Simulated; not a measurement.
# SbLu, PBE: a self-consistent calculation at fixed positions

Program: an electronic-structure code (development build), plane waves with its own PAW datasets. The cell is a known structure type with other elements put in, at an estimated volume. It was generated, and needn't be a real material.

## Input

Lengths are in Å, energies in eV and positions fractional. Keys for the starting density, mixing and convergence are left out.

```yaml
crystal:
  lattice:
    - [0.0, 2.943908, 2.943908]
    - [2.943908, 0.0, 2.943908]
    - [2.943908, 2.943908, 0.0]
  atoms:
    - { symbol: Sb, position: [0.0, 0.0, 0.0] }
    - { symbol: Lu, position: [0.5, 0.5, 0.5] }
kpoints:
  mp_grid: { grid: [5, 5, 5], shift: [0.0, 0.0, 0.0] }
magnetization:
  spin_polarized: false
scf:
  occupations: { method: gaussian, width: 0.1437 }
  lower_state_search: "off"
hamiltonian:
  pseudopotentials: { kind: paw }
  xc: pbe
basis:
  ecutwfc: 420
```

## Result

- Free energy: -21218.7640 eV per cell, -10609.3820 eV per atom (its zero depends on the PAW datasets)
- Energy extrapolated to zero smearing: -21218.7608 eV per cell
- Valence electrons: 40
- k-points at the start of the run: 10
- Spin: not polarised

Electrons near each atom are the smooth valence density's integral over a sphere (radii in Å: Sb 1.40, Lu 1.40). The spheres may overlap, only waves up to 11 Å⁻¹ are summed, and the values aren't ionic charges.

| Atom | Electrons |
|---|---|
| Sb 1 | 13.44 |
| Lu 2 | 22.93 |

Long-wave Fourier components of the smooth valence density, as its integral over the cell times exp(-iG·r), in electrons:

| h k l | d, Å | Re | Im |
|---|---|---|---|
| 1 1 1 | 3.399 | -8.48 | 0.00 |
| 0 0 1 | 3.399 | -8.48 | 0.00 |
| 0 1 0 | 3.399 | -8.48 | 0.00 |
| 1 0 0 | 3.399 | -8.48 | 0.00 |
| 0 1 1 | 2.944 | 25.7 | 0.00 |
| 1 0 1 | 2.944 | 25.7 | 0.00 |
| 1 1 0 | 2.944 | 25.7 | 0.00 |
| 0 1 -1 | 2.082 | 19.2 | 0.00 |
| 1 0 -1 | 2.082 | 19.2 | 0.00 |
| 1 1 2 | 2.082 | 19.2 | 0.00 |
| 1 2 1 | 2.082 | 19.2 | 0.00 |
| 1 -1 0 | 2.082 | 19.2 | 0.00 |
| 2 1 1 | 2.082 | 19.2 | 0.00 |
| 0 1 2 | 1.775 | -6.04 | 0.00 |

This state isn't known to be the ground state.
